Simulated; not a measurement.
# Cu3PS4, a composed functional: a self-consistent calculation at fixed positions

Program: an electronic-structure code (development build), plane waves with its own PAW datasets. The cell is a known structure type with other elements put in, at an estimated volume. It was generated, and needn't be a real material.

## Input

Lengths are in Å, energies in eV and positions fractional. Keys for the starting density, mixing and convergence are left out.

```yaml
crystal:
  lattice:
    - [0.0, 5.26597832, 0.0]
    - [5.26597832, 0.0, 0.0]
    - [2.63298916, 2.63298916, -5.25815502]
  atoms:
    - { symbol: Cu, position: [0.5, 0.5, 0.0] }
    - { symbol: Cu, position: [0.75, 0.25, 0.5] }
    - { symbol: Cu, position: [0.25, 0.75, 0.5] }
    - { symbol: P, position: [0.0, 0.0, 0.0] }
    - { symbol: S, position: [0.387, 0.387, 0.736] }
    - { symbol: S, position: [0.613, 0.123, 0.264] }
    - { symbol: S, position: [0.877, 0.877, 0.736] }
    - { symbol: S, position: [0.123, 0.613, 0.264] }
kpoints:
  mp_grid: { grid: [4, 4, 4], shift: [0.0, 0.0, 0.0] }
magnetization:
  spin_polarized: false
scf:
  occupations: { method: cold, width: 0.0867 }
  lower_state_search: "off"
hamiltonian:
  pseudopotentials: { kind: paw }
  xc:
    exchange: { pbe: { weight: 1.0, kappa: 0.687, mu: 0.1623 } }
    correlation: lda
basis:
  ecutwfc: 420
```

## Result

- Free energy: -24282.8979 eV per cell, -3035.3622 eV per atom (its zero depends on the PAW datasets)
- Energy extrapolated to zero smearing: -24282.8982 eV per cell
- Valence electrons: 86
- k-points at the start of the run: 13
- Spin: not polarised

Electrons near each atom are the smooth valence density's integral over a sphere (radii in Å: Cu 1.40, P 1.39, S 1.32). The spheres may overlap, only waves up to 11 Å⁻¹ are summed, and the values aren't ionic charges.

| Atom | Electrons |
|---|---|
| Cu 1 | 18.85 |
| Cu 2 | 19.04 |
| Cu 3 | 19.04 |
| P 4 | 4.48 |
| S 5 | 5.44 |
| S 6 | 5.44 |
| S 7 | 5.44 |
| S 8 | 5.44 |

Long-wave Fourier components of the smooth valence density, as the integral over the cell of the density times exp(-iG·r), in electrons:

| h k l | d, Å | Re | Im |
|---|---|---|---|
| 0 0 1 | 5.258 | -15.4 | 0.00 |
| 0 1 0 | 4.709 | -14.1 | 0.00 |
| 0 1 1 | 4.709 | -14.1 | 0.00 |
| 1 0 0 | 4.709 | -14.1 | 0.00 |
| 1 0 1 | 4.709 | -14.1 | 0.00 |
| 1 1 1 | 3.724 | -13.5 | 0.00 |
| 1 -1 0 | 3.724 | -13.5 | 0.00 |
| 1 1 0 | 3.039 | 45.7 | 10.7 |
| 1 1 2 | 3.039 | 45.7 | -10.7 |
| 1 -1 1 | 3.039 | 45.7 | 10.7 |
| 1 -1 -1 | 3.039 | 45.7 | -10.7 |
| 0 1 2 | 2.918 | -12.7 | 0.00 |
| 0 1 -1 | 2.918 | -12.7 | 0.00 |
| 1 0 2 | 2.918 | -12.7 | 0.00 |

This state isn't known to be the ground state.
